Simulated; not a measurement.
# Ba2CuBrO2, r2SCAN: a self-consistent calculation at fixed positions

Program: an electronic-structure code (development build), plane waves with its own PAW datasets. The cell is disordered. It was generated, and needn't be a real material.

## Input

Lengths are in Å, energies in eV and positions fractional. Keys for the starting density, mixing and convergence are left out.

```yaml
crystal:
  lattice:
    - [6.686888, 0.43347, -0.85303]
    - [-0.361188, 5.938378, -0.547184]
    - [-0.125272, -0.406745, 4.48455]
  atoms:
    - { symbol: Ba, position: [0.033865, 0.120793, 0.632089] }
    - { symbol: Ba, position: [0.499191, 0.257993, 0.256869] }
    - { symbol: Cu, position: [0.523885, 0.805358, 0.620291] }
    - { symbol: Br, position: [0.269054, 0.703082, 0.009694] }
    - { symbol: O, position: [0.799122, 0.917755, 0.034011] }
    - { symbol: O, position: [0.883556, 0.671239, 0.708616] }
kpoints:
  mp_grid: { grid: [3, 3, 4], shift: [0.0, 0.0, 0.5] }
magnetization:
  spin_polarized: false
scf:
  occupations: { method: fermi_dirac, width: 0.0218 }
  lower_state_search: "off"
hamiltonian:
  pseudopotentials: { kind: paw }
  xc: r2scan
basis:
  ecutwfc: 500
```

## Result

- Free energy: -22487.7247 eV per cell, -3747.9541 eV per atom (its zero depends on the PAW datasets)
- Energy extrapolated to zero smearing: -22487.7172 eV per cell
- Valence electrons: 58
- k-points at the start of the run: 18
- Spin: not polarised

Electrons near each atom are the smooth valence density's integral over a sphere (radii in Å: Ba 1.40, Cu 1.40, Br 1.40, O 0.95). The spheres may overlap, only waves up to 11 Å⁻¹ are summed, and the values aren't ionic charges.

| Atom | Electrons |
|---|---|
| Ba 1 | 7.30 |
| Ba 2 | 7.31 |
| Cu 3 | 18.03 |
| Br 4 | 6.03 |
| O 5 | 5.37 |
| O 6 | 5.34 |

Long-wave Fourier components of the smooth valence density, as its integral over the cell times exp(-iG·r), in electrons:

| h k l | d, Å | Re | Im |
|---|---|---|---|
| 1 0 0 | 6.668 | -12.5 | 4.68 |
| 0 1 0 | 5.877 | 11.5 | 18.0 |
| 1 -1 0 | 4.439 | 2.70 | 13.8 |
| 1 1 0 | 4.380 | -6.17 | -5.62 |
| 0 0 1 | 4.375 | -7.60 | 13.7 |
| 1 0 -1 | 3.958 | 11.8 | -2.40 |
| 0 1 -1 | 3.856 | 13.4 | -6.68 |
| 1 1 -1 | 3.546 | -8.32 | 25.2 |
| 1 0 1 | 3.418 | 5.41 | -0.93 |
| 2 0 0 | 3.334 | 15.7 | 2.45 |
| 0 1 1 | 3.243 | -16.7 | -1.22 |
| 1 -1 1 | 3.163 | -9.86 | -5.67 |
| 1 -1 -1 | 3.071 | 9.99 | -6.51 |
| 0 2 0 | 2.939 | -16.4 | 4.67 |

This state isn't known to be the ground state.
